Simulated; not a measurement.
# Ir2N4C4S4, revPBE: a self-consistent calculation at fixed positions

Program: an electronic-structure code (development build), plane waves with its own PAW datasets. The cell is a known structure type with other elements put in, at an estimated volume. It was generated, and needn't be a real material.

## Input

Lengths are in Å, energies in eV and positions fractional. Keys for the starting density, mixing and convergence are left out.

```yaml
crystal:
  lattice:
    - [5.44710802, 1.95144971, 0.0]
    - [-5.44710802, 5.85434713, 0.0]
    - [1.65433881, 0.0, -6.02741576]
  atoms:
    - { symbol: Ir, position: [0.0, 0.0, 0.0], spin: 1.0 }
    - { symbol: Ir, position: [0.5, 0.5, 0.0], spin: 1.0 }
    - { symbol: "N", position: [0.28325, 0.57225, 0.8277], spin: 0.0 }
    - { symbol: "N", position: [0.78325, 0.07225, 0.8277], spin: 0.0 }
    - { symbol: "N", position: [0.21675, 0.92775, 0.1723], spin: 0.0 }
    - { symbol: "N", position: [0.71675, 0.42775, 0.1723], spin: 0.0 }
    - { symbol: C, position: [0.13025, 0.62325, 0.7722], spin: 0.0 }
    - { symbol: C, position: [0.63025, 0.12325, 0.7722], spin: 0.0 }
    - { symbol: C, position: [0.36975, 0.87675, 0.2278], spin: 0.0 }
    - { symbol: C, position: [0.86975, 0.37675, 0.2278], spin: 0.0 }
    - { symbol: S, position: [0.43855, 0.18715, 0.7279], spin: 0.0 }
    - { symbol: S, position: [0.93855, 0.68715, 0.7279], spin: 0.0 }
    - { symbol: S, position: [0.06145, 0.31285, 0.2721], spin: 0.0 }
    - { symbol: S, position: [0.56145, 0.81285, 0.2721], spin: 0.0 }
kpoints:
  mp_grid: { grid: [4, 3, 3], shift: [0.5, 0.5, 0.5] }
magnetization:
  spin_polarized: true
scf:
  occupations: { method: fermi_dirac }
hamiltonian:
  pseudopotentials: { kind: paw }
  xc: revpbe
basis:
  ecutwfc: 420
```

## Result

- Free energy: -30047.3559 eV per cell, -2146.2397 eV per atom (its zero depends on the PAW datasets)
- Energy extrapolated to zero smearing: -30047.2676 eV per cell
- Valence electrons: 94
- k-points at the start of the run: 18
- Spin: collinear
- Total spin moment of the cell: about 1.5 μB

Electrons near each atom are the smooth valence density's integral over a sphere (radii in Å: Ir 1.40, N 1.02, C 1.06, S 1.32). The spheres may overlap, only waves up to 11 Å⁻¹ are summed, and the values aren't ionic charges. The spin moments are the program's own, from other spheres that don't overlap.

| Atom | Electrons | Spin moment, μB |
|---|---|---|
| Ir 1 | 15.67 | 0.35 |
| Ir 2 | 15.67 | 0.35 |
| N 3 | 5.15 | 0.03 |
| N 4 | 5.15 | 0.03 |
| N 5 | 5.15 | 0.03 |
| N 6 | 5.15 | 0.03 |
| C 7 | 4.86 | 0.00 |
| C 8 | 4.86 | 0.00 |
| C 9 | 4.86 | 0.00 |
| C 10 | 4.86 | 0.00 |
| S 11 | 5.94 | 0.02 |
| S 12 | 5.94 | 0.02 |
| S 13 | 5.94 | 0.02 |
| S 14 | 5.94 | 0.02 |

Long-wave Fourier components of the smooth valence density, as its integral over the cell times exp(-iG·r), in electrons:

| h k l | d, Å | Re | Im |
|---|---|---|---|
| 0 0 1 | 6.027 | 37.1 | 0.00 |
| 1 -1 0 | 5.253 | 10.6 | 0.00 |
| 1 -1 1 | 4.610 | 24.3 | 0.00 |
| 1 1 0 | 3.659 | 23.4 | 0.00 |
| 0 2 0 | 3.659 | 23.4 | 0.00 |
| 1 -1 -1 | 3.525 | 19.9 | 0.00 |
| 1 1 1 | 3.264 | -1.19 | 0.00 |
| 0 2 -1 | 3.264 | -1.20 | 0.00 |
| 0 0 2 | 3.014 | -6.07 | 0.00 |
| 1 1 -1 | 3.007 | 50.0 | 0.00 |
| 0 2 1 | 3.007 | 49.9 | 0.00 |
| 1 -1 2 | 2.976 | 16.8 | 0.00 |
| 2 -2 1 | 2.682 | 20.5 | 0.00 |
| 2 -2 0 | 2.626 | 6.18 | 0.00 |

This state isn't known to be the ground state.
